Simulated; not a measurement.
# Ba2Ti2O6, PBE: a self-consistent calculation at fixed positions

Program: an electronic-structure code (development build), plane waves with its own PAW datasets. The cell matches entry 9016624 of the Crystallography Open Database, at 0.996 times its volume per atom.

## Input

Lengths are in Å, energies in eV and positions fractional. Keys for the starting density, mixing and convergence are left out.

```yaml
crystal:
  lattice:
    - [4.01012786, 3.99866367, 0.0]
    - [0.02288842, 4.01007793, 3.99865369]
    - [4.01012786, 0.01141425, 3.99865369]
  atoms:
    - { symbol: Ba, position: [0.0, 0.0, 0.0] }
    - { symbol: Ba, position: [0.5, 0.5, 0.5] }
    - { symbol: Ti, position: [0.24465, 0.24465, 0.24465] }
    - { symbol: Ti, position: [0.74465, 0.74465, 0.74465] }
    - { symbol: O, position: [0.0013, 0.51, 0.51] }
    - { symbol: O, position: [0.5013, 0.01, 0.01] }
    - { symbol: O, position: [0.01, 0.5013, 0.01] }
    - { symbol: O, position: [0.51, 0.0013, 0.51] }
    - { symbol: O, position: [0.01, 0.01, 0.5013] }
    - { symbol: O, position: [0.51, 0.51, 0.0013] }
kpoints:
  mp_grid: { grid: [4, 4, 4], shift: [0.0, 0.0, 0.0] }
magnetization:
  spin_polarized: false
scf:
  occupations: { method: fermi_dirac, width: 0.0352 }
hamiltonian:
  pseudopotentials: { kind: paw }
  xc: pbe
basis:
  ecutwfc: 420
```

## Result

- Free energy: -20319.1718 eV per cell, -2031.9172 eV per atom (its zero depends on the PAW datasets)
- Energy extrapolated to zero smearing: -20319.1718 eV per cell
- Valence electrons: 80
- k-points at the start of the run: 13
- Spin: not polarised

Electrons near each atom are the smooth valence density's integral over a sphere (radii in Å: Ba 1.40, Ti 1.40, O 0.95). The spheres may overlap, only waves up to 11 Å⁻¹ are summed, and the values aren't ionic charges.

| Atom | Electrons |
|---|---|
| Ba 1 | 7.45 |
| Ba 2 | 7.45 |
| Ti 3 | 11.93 |
| Ti 4 | 11.93 |
| O 5 | 5.72 |
| O 6 | 5.72 |
| O 7 | 5.72 |
| O 8 | 5.72 |
| O 9 | 5.72 |
| O 10 | 5.72 |

Long-wave Fourier components of the smooth valence density, as its integral over the cell times exp(-iG·r), in electrons:

| h k l | d, Å | Re | Im |
|---|---|---|---|
| 0 1 1 | 3.999 | -17.1 | -1.03 |
| 1 0 1 | 3.999 | -17.1 | -1.03 |
| 1 1 0 | 3.999 | -17.1 | -1.03 |
| 1 1 2 | 2.832 | 11.3 | 4.10 |
| 1 2 1 | 2.832 | 11.3 | 4.10 |
| 2 1 1 | 2.832 | 11.3 | 4.10 |
| 0 1 -1 | 2.823 | 11.1 | 0.00 |
| 1 0 -1 | 2.823 | 11.1 | 0.00 |
| 1 -1 0 | 2.823 | 11.1 | 0.00 |
| 2 2 2 | 2.315 | 13.5 | -8.19 |
| 0 0 2 | 2.306 | 13.9 | -2.74 |
| 0 2 0 | 2.306 | 13.9 | -2.74 |
| 2 0 0 | 2.306 | 13.9 | -2.74 |
| 0 2 2 | 1.999 | 29.2 | -2.01 |

This state isn't known to be the ground state.
